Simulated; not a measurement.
# Nb2Ti6, r2SCAN: a self-consistent calculation at fixed positions

Program: an electronic-structure code (development build), plane waves with its own PAW datasets. The cell is a known structure type with other elements put in, at an estimated volume. It was generated, and needn't be a real material.

## Input

Lengths are in Å, energies in eV and positions fractional. Keys for the starting density, mixing and convergence are left out.

```yaml
crystal:
  lattice:
    - [5.46492258, 0.0, 0.0]
    - [0.0, 4.54519005, 0.0]
    - [0.0, 0.0, 4.85533253]
  atoms:
    - { symbol: Nb, position: [0.0, 0.0, 0.667] }
    - { symbol: Nb, position: [0.5, 0.5, 0.333] }
    - { symbol: Ti, position: [0.0, 0.5, 0.333] }
    - { symbol: Ti, position: [0.5, 0.0, 0.667] }
    - { symbol: Ti, position: [0.25, 0.0, 0.167] }
    - { symbol: Ti, position: [0.75, 0.0, 0.167] }
    - { symbol: Ti, position: [0.75, 0.5, 0.833] }
    - { symbol: Ti, position: [0.25, 0.5, 0.833] }
kpoints:
  mp_grid: { grid: [4, 4, 4], shift: [0.0, 0.0, 0.0] }
magnetization:
  spin_polarized: false
scf:
  occupations: { method: fermi_dirac }
  lower_state_search: "off"
hamiltonian:
  pseudopotentials: { kind: paw }
  xc: r2scan
basis:
  ecutwfc: 500
```

## Result

- Free energy: -24151.5090 eV per cell, -3018.9386 eV per atom (its zero depends on the PAW datasets)
- Energy extrapolated to zero smearing: -24151.3315 eV per cell
- Valence electrons: 98
- k-points at the start of the run: 27
- Spin: not polarised

Electrons near each atom are the smooth valence density's integral over a sphere (radii in Å: Nb 1.40, Ti 1.40). The spheres may overlap, only waves up to 11 Å⁻¹ are summed, and the values aren't ionic charges.

| Atom | Electrons |
|---|---|
| Nb 1 | 11.74 |
| Nb 2 | 11.74 |
| Ti 3 | 11.30 |
| Ti 4 | 11.30 |
| Ti 5 | 11.29 |
| Ti 6 | 11.29 |
| Ti 7 | 11.29 |
| Ti 8 | 11.29 |

Long-wave Fourier components of the smooth valence density, as its integral over the cell times exp(-iG·r), in electrons:

| h k l | d, Å | Re | Im |
|---|---|---|---|
| 0 0 1 | 4.855 | -0.25 | 0.00 |
| 1 0 1 | 3.630 | 0.00 | -0.28 |
| 1 0 -1 | 3.630 | 0.00 | 0.28 |
| 1 1 0 | 3.494 | -0.43 | 0.00 |
| 1 -1 0 | 3.494 | -0.43 | 0.00 |
| 0 1 1 | 3.318 | 0.00 | -0.53 |
| 0 1 -1 | 3.318 | 0.00 | 0.53 |
| 1 1 1 | 2.836 | 0.59 | 0.00 |
| 1 1 -1 | 2.836 | 0.59 | 0.00 |
| 1 -1 1 | 2.836 | 0.59 | 0.00 |
| 1 -1 -1 | 2.836 | 0.59 | 0.00 |
| 2 0 0 | 2.732 | -1.29 | 0.00 |
| 0 0 2 | 2.428 | -23.5 | 0.00 |
| 2 0 1 | 2.381 | -22.7 | 0.00 |

This state isn't known to be the ground state.
